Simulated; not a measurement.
# Mo2O7Cl2Fe2, a composed functional: a self-consistent calculation at fixed positions

Program: an electronic-structure code (development build), plane waves with its own PAW datasets. The cell is a crystal's, with a point defect. It was generated, and needn't be a real material.

## Input

Lengths are in Å, energies in eV and positions fractional. Keys for the starting density, mixing and convergence are left out.

```yaml
crystal:
  lattice:
    - [6.776775, 0.046274, 0.008702]
    - [0.046274, 6.687322, -0.030601]
    - [0.006624, -0.023294, 5.119345]
  atoms:
    - { symbol: Mo, position: [0.754769, 0.246818, 0.005295] }
    - { symbol: Mo, position: [0.249247, 0.755357, 0.000477] }
    - { symbol: O, position: [0.242298, 0.95985, 0.196878] }
    - { symbol: O, position: [0.53545, 0.250542, 0.210184] }
    - { symbol: O, position: [0.243322, 0.534815, 0.205769] }
    - { symbol: O, position: [0.959012, 0.250144, 0.211744] }
    - { symbol: O, position: [0.747088, 0.037049, 0.799223] }
    - { symbol: O, position: [0.036281, 0.744364, 0.799898] }
    - { symbol: O, position: [0.75013, 0.460338, 0.787785] }
    - { symbol: Cl, position: [0.248445, 0.252381, 0.707936] }
    - { symbol: Cl, position: [0.755794, 0.751945, 0.297356] }
    - { symbol: Fe, position: [0.26103, 0.251262, 0.272949] }
    - { symbol: Fe, position: [0.750501, 0.748582, 0.732337] }
kpoints:
  mp_grid: { grid: [3, 3, 4], shift: [0.0, 0.0, 0.0] }
magnetization:
  spin_polarized: false
scf:
  occupations: { method: fermi_dirac }
  lower_state_search: "off"
hamiltonian:
  pseudopotentials: { kind: paw }
  xc: { exchange: { slater: 0.63, rpw86: 0.37 }, correlation: lyp }
total_charge: -1
basis:
  ecutwfc: 420
```

## Result

- Free energy: -24607.2469 eV per cell, -1892.8651 eV per atom (its zero depends on the PAW datasets)
- Energy extrapolated to zero smearing: -24607.0347 eV per cell
- Valence electrons: 117
- k-points at the start of the run: 19
- Spin: not polarised

Electrons near each atom are the smooth valence density's integral over a sphere (radii in Å: Mo 1.40, O 0.95, Cl 1.28, Fe 1.40). The spheres may overlap, only waves up to 11 Å⁻¹ are summed, and the values aren't ionic charges.

| Atom | Electrons |
|---|---|
| Mo 1 | 14.29 |
| Mo 2 | 13.92 |
| O 3 | 5.79 |
| O 4 | 5.70 |
| O 5 | 5.66 |
| O 6 | 5.72 |
| O 7 | 5.74 |
| O 8 | 5.69 |
| O 9 | 5.67 |
| Cl 10 | 6.20 |
| Cl 11 | 6.19 |
| Fe 12 | 16.10 |
| Fe 13 | 15.86 |

Long-wave Fourier components of the smooth valence density, as its integral over the cell times exp(-iG·r), in electrons:

| h k l | d, Å | Re | Im |
|---|---|---|---|
| 1 0 0 | 6.776 | 5.66 | 1.53 |
| 0 1 0 | 6.687 | 0.08 | -5.79 |
| 0 0 1 | 5.119 | 25.4 | -5.58 |
| 1 1 0 | 4.793 | -8.33 | 6.42 |
| 1 -1 0 | 4.727 | 7.85 | -6.18 |
| 1 0 1 | 4.090 | -30.3 | 5.18 |
| 0 1 -1 | 4.083 | 27.9 | -0.26 |
| 1 0 -1 | 4.079 | 34.3 | -4.91 |
| 0 1 1 | 4.047 | -25.7 | -0.73 |
| 1 1 -1 | 3.507 | 27.8 | 3.03 |
| 1 1 1 | 3.490 | 21.8 | -0.81 |
| 1 -1 1 | 3.487 | -21.1 | 0.12 |
| 1 -1 -1 | 3.459 | -28.4 | -2.53 |
| 2 0 0 | 3.388 | -54.8 | -0.57 |

This state isn't known to be the ground state.
